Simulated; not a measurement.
# Lu2SO2, a composed functional +U: a self-consistent calculation at fixed positions

Program: an electronic-structure code (development build), plane waves with its own PAW datasets. The cell is a known structure type with other elements put in, at an estimated volume. It was generated, and needn't be a real material.

## Input

Lengths are in Å, energies in eV and positions fractional. Keys for the starting density, mixing and convergence are left out.

```yaml
crystal:
  lattice:
    - [1.858003, 3.218152, 0.0]
    - [-1.858003, 3.218152, 0.0]
    - [0.0, 0.0, 6.475956]
  atoms:
    - { symbol: Lu, position: [0.3333, 0.3334, 0.2818] }
    - { symbol: Lu, position: [0.6667, 0.6666, 0.7182] }
    - { symbol: S, position: [0.0, 0.0, 0.0] }
    - { symbol: O, position: [0.3333, 0.3334, 0.629] }
    - { symbol: O, position: [0.6667, 0.6666, 0.371] }
kpoints:
  mp_grid: { grid: [6, 6, 3], shift: [0.0, 0.0, 0.0] }
magnetization:
  spin_polarized: false
scf:
  occupations: { method: fermi_dirac }
  lower_state_search: "off"
hamiltonian:
  pseudopotentials: { kind: paw }
  xc: { exchange: r2scan, correlation: pbesol }
  hubbard:
    projectors: all-electron-ortho-atomic
    sites: [{ species: Lu, l: f, u_eff: 2.71 }]
basis:
  ecutwfc: 500
```

## Result

- Free energy: -31571.9558 eV per cell, -6314.3912 eV per atom (its zero depends on the PAW datasets)
- Energy extrapolated to zero smearing: -31571.9558 eV per cell
- Valence electrons: 68
- k-points at the start of the run: 34
- Spin: not polarised

Electrons near each atom are the smooth valence density's integral over a sphere (radii in Å: Lu 1.40, S 1.32, O 0.95). The spheres may overlap, only waves up to 11 Å⁻¹ are summed, and the values aren't ionic charges.

| Atom | Electrons |
|---|---|
| Lu 1 | 22.99 |
| Lu 2 | 22.99 |
| S 3 | 5.54 |
| O 4 | 5.82 |
| O 5 | 5.82 |

Eigenvalues of the Hubbard occupation matrices (for one spin):

- Lu 1 4f: 1.00 1.00 1.00 1.00 1.00 1.00 1.00
- Lu 2 4f: 1.00 1.00 1.00 1.00 1.00 1.00 1.00

Long-wave Fourier components of the smooth valence density, as its integral over the cell times exp(-iG·r), in electrons:

| h k l | d, Å | Re | Im |
|---|---|---|---|
| 0 0 1 | 6.476 | -11.7 | 0.00 |
| 0 0 2 | 3.238 | -30.4 | 0.00 |
| 0 1 0 | 3.218 | -19.7 | 0.00 |
| 1 0 0 | 3.218 | -19.7 | 0.00 |
| 1 1 0 | 3.218 | -19.7 | 0.00 |
| 0 1 1 | 2.882 | -13.9 | 0.00 |
| 0 1 -1 | 2.882 | 31.9 | 0.00 |
| 1 0 1 | 2.882 | -13.9 | 0.00 |
| 1 0 -1 | 2.882 | 31.9 | 0.00 |
| 1 1 1 | 2.882 | 31.9 | 0.00 |
| 1 1 -1 | 2.882 | -13.9 | 0.00 |
| 0 1 2 | 2.283 | 18.0 | 0.00 |
| 0 1 -2 | 2.283 | 11.4 | 0.00 |
| 1 0 2 | 2.283 | 18.0 | 0.00 |

This state isn't known to be the ground state.
